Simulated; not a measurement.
# I6Tl2Pb2, a composed functional: a self-consistent calculation at fixed positions

Program: an electronic-structure code (development build), plane waves with its own PAW datasets. The cell is a slab in vacuum. It was generated, and needn't be a real material.

## Input

Lengths are in Å, energies in eV and positions fractional. Keys for the starting density, mixing and convergence are left out.

```yaml
crystal:
  lattice:
    - [7.726492, 0.0, 0.0]
    - [1.392077, -4.35919, 0.0]
    - [0.0, 0.0, 25.99638073]
  atoms:
    - { symbol: I, position: [0.174319, 0.911913, 0.53734293] }
    - { symbol: I, position: [0.853669, 0.036467, 0.32696859] }
    - { symbol: Tl, position: [0.522852, 0.157469, 0.54476504] }
    - { symbol: Tl, position: [0.509945, 0.728268, 0.32707614] }
    - { symbol: I, position: [0.729454, 0.629136, 0.62582425] }
    - { symbol: I, position: [0.260107, 0.431396, 0.42030432] }
    - { symbol: I, position: [0.338126, 0.337642, 0.67303141] }
    - { symbol: I, position: [0.724038, 0.624295, 0.45847777] }
    - { symbol: Pb, position: [0.040995, 0.944368, 0.660331] }
    - { symbol: Pb, position: [0.992134, 0.969732, 0.43060344] }
kpoints:
  mp_grid: { grid: [3, 4, 1], shift: [0.5, 0.5, 0.0] }
magnetization:
  spin_polarized: false
scf:
  occupations: { method: fermi_dirac, width: 0.026 }
  lower_state_search: "off"
hamiltonian:
  pseudopotentials: { kind: paw }
  xc: { exchange: { rpbe: 0.8, b88: 0.2 }, correlation: lyp }
efield:
  axis: 3
  dipole_correction: true
basis:
  ecutwfc: 420
```

## Result

- Free energy: -91851.4023 eV per cell, -9185.1402 eV per atom (its zero depends on the PAW datasets)
- Energy extrapolated to zero smearing: -91851.4023 eV per cell
- Valence electrons: 156
- k-points at the start of the run: 6
- Spin: not polarised

Electrons near each atom are the smooth valence density's integral over a sphere (radii in Å: I 1.40, Tl 1.40, Pb 1.40). The spheres may overlap, only waves up to 11 Å⁻¹ are summed, and the values aren't ionic charges.

| Atom | Electrons |
|---|---|
| I 1 | 15.13 |
| I 2 | 15.13 |
| Tl 3 | 11.18 |
| Tl 4 | 11.10 |
| I 5 | 15.11 |
| I 6 | 15.20 |
| I 7 | 15.10 |
| I 8 | 15.16 |
| Pb 9 | 11.80 |
| Pb 10 | 12.04 |

Long-wave Fourier components of the smooth valence density, as the integral over the cell of the density times exp(-iG·r), in electrons:

| h k l | d, Å | Re | Im |
|---|---|---|---|
| 0 0 1 | 25.996 | -113 | 1.52 |
| 0 0 2 | 12.998 | 25.4 | -0.07 |
| 0 0 3 | 8.665 | 31.6 | -6.18 |
| 1 0 0 | 7.360 | 4.25 | 0.46 |
| 1 0 1 | 7.082 | 10.3 | -1.65 |
| 1 0 -1 | 7.082 | -18.3 | 3.53 |
| 0 0 4 | 6.499 | -24.2 | 15.3 |
| 1 0 2 | 6.405 | -6.58 | 2.11 |
| 1 0 -2 | 6.405 | 11.6 | -10.5 |
| 1 0 3 | 5.610 | -8.29 | -3.99 |
| 1 0 -3 | 5.610 | 10.1 | 17.7 |
| 0 0 5 | 5.199 | -12.4 | -20.7 |
| 1 0 4 | 4.872 | 10.4 | 7.88 |
| 1 0 -4 | 4.872 | -19.7 | -19.9 |

This state isn't known to be the ground state.
